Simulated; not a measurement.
# Sc2CuBrO2, PBEsol with spin-orbit coupling: a self-consistent calculation at fixed positions

Program: an electronic-structure code (development build), plane waves with its own PAW datasets. The cell is a known structure type with other elements put in, then strained and with its atoms displaced. It was generated, and needn't be a real material.

## Input

Lengths are in Å, energies in eV and positions fractional. Keys for the starting density, mixing and convergence are left out.

```yaml
crystal:
  lattice:
    - [1.925853, 3.255264, -0.00371]
    - [-1.833014, 3.201663, 0.002733]
    - [-1.879179, 1.048018, 8.774833]
  atoms:
    - { symbol: Sc, position: [0.757115, 0.508348, 0.243098] }
    - { symbol: Sc, position: [0.248634, 0.489613, 0.767458] }
    - { symbol: Cu, position: [0.484545, 0.992301, 0.509118], spin: 1, spin_axis: [0.50918, 0.86066, -0.00098] }
    - { symbol: Br, position: [0.000872, 0.012196, 0.000169] }
    - { symbol: O, position: [0.443731, 0.109259, 0.30579] }
    - { symbol: O, position: [0.555806, 0.885651, 0.689485] }
kpoints:
  mp_grid: { grid: [6, 6, 2], shift: [0.5, 0.5, 0.0] }
magnetization:
  noncollinear: true
  spin_orbit: true
scf:
  occupations: { method: fermi_dirac, width: 0.0137 }
hamiltonian:
  pseudopotentials: { kind: paw_fr }
  xc: pbesol
basis:
  ecutwfc: 420
```

## Result

- Free energy: -14674.8742 eV per cell, -2445.8124 eV per atom (its zero depends on the PAW datasets)
- Energy extrapolated to zero smearing: -14674.8729 eV per cell
- Valence electrons: 60
- k-points at the start of the run: 72
- Spin: spinor wavefunctions
- Total spin moment of the cell: about (0.0, 0.1, 0.0) μB

Electrons near each atom are the smooth valence density's integral over a sphere (radii in Å: Sc 1.40, Cu 1.40, Br 1.40, O 0.95). The spheres may overlap, only waves up to 11 Å⁻¹ are summed, and the values aren't ionic charges. The spin moments are the program's own, under a smooth weight round each atom that overlaps its neighbours', so an atom can show some of a neighbour's spin and they needn't add up to the total.

| Atom | Electrons | Spin moment (x, y, z), μB |
|---|---|---|
| Sc 1 | 9.53 | 0.07, 0.10, 0.00 |
| Sc 2 | 9.52 | -0.05, -0.08, 0.00 |
| Cu 3 | 20.03 | 0.00, 0.00, 0.00 |
| Br 4 | 6.15 | 0.00, 0.00, 0.00 |
| O 5 | 5.69 | 0.00, 0.00, 0.00 |
| O 6 | 5.84 | 0.00, 0.00, 0.00 |

Long-wave Fourier components of the smooth valence density, as its integral over the cell times exp(-iG·r), in electrons:

| h k l | d, Å | Re | Im |
|---|---|---|---|
| 0 0 1 | 8.772 | -14.7 | 0.93 |
| 0 0 2 | 4.386 | -2.70 | -1.07 |
| 1 0 0 | 3.262 | -20.1 | -1.50 |
| 1 1 0 | 3.204 | -21.5 | -2.57 |
| 1 0 -1 | 3.193 | 10.7 | 1.99 |
| 0 1 1 | 3.185 | -20.1 | -0.37 |
| 1 1 1 | 3.134 | 10.7 | 1.83 |
| 0 1 0 | 3.115 | 11.7 | 0.50 |
| 1 0 1 | 2.938 | 29.5 | -0.07 |
| 0 0 3 | 2.924 | -6.52 | 3.08 |
| 1 1 -1 | 2.898 | 28.8 | 2.91 |
| 0 1 2 | 2.886 | 27.7 | -1.93 |
| 1 0 -2 | 2.793 | -9.21 | -3.17 |
| 1 1 2 | 2.751 | -8.21 | -0.38 |

This state isn't known to be the ground state.
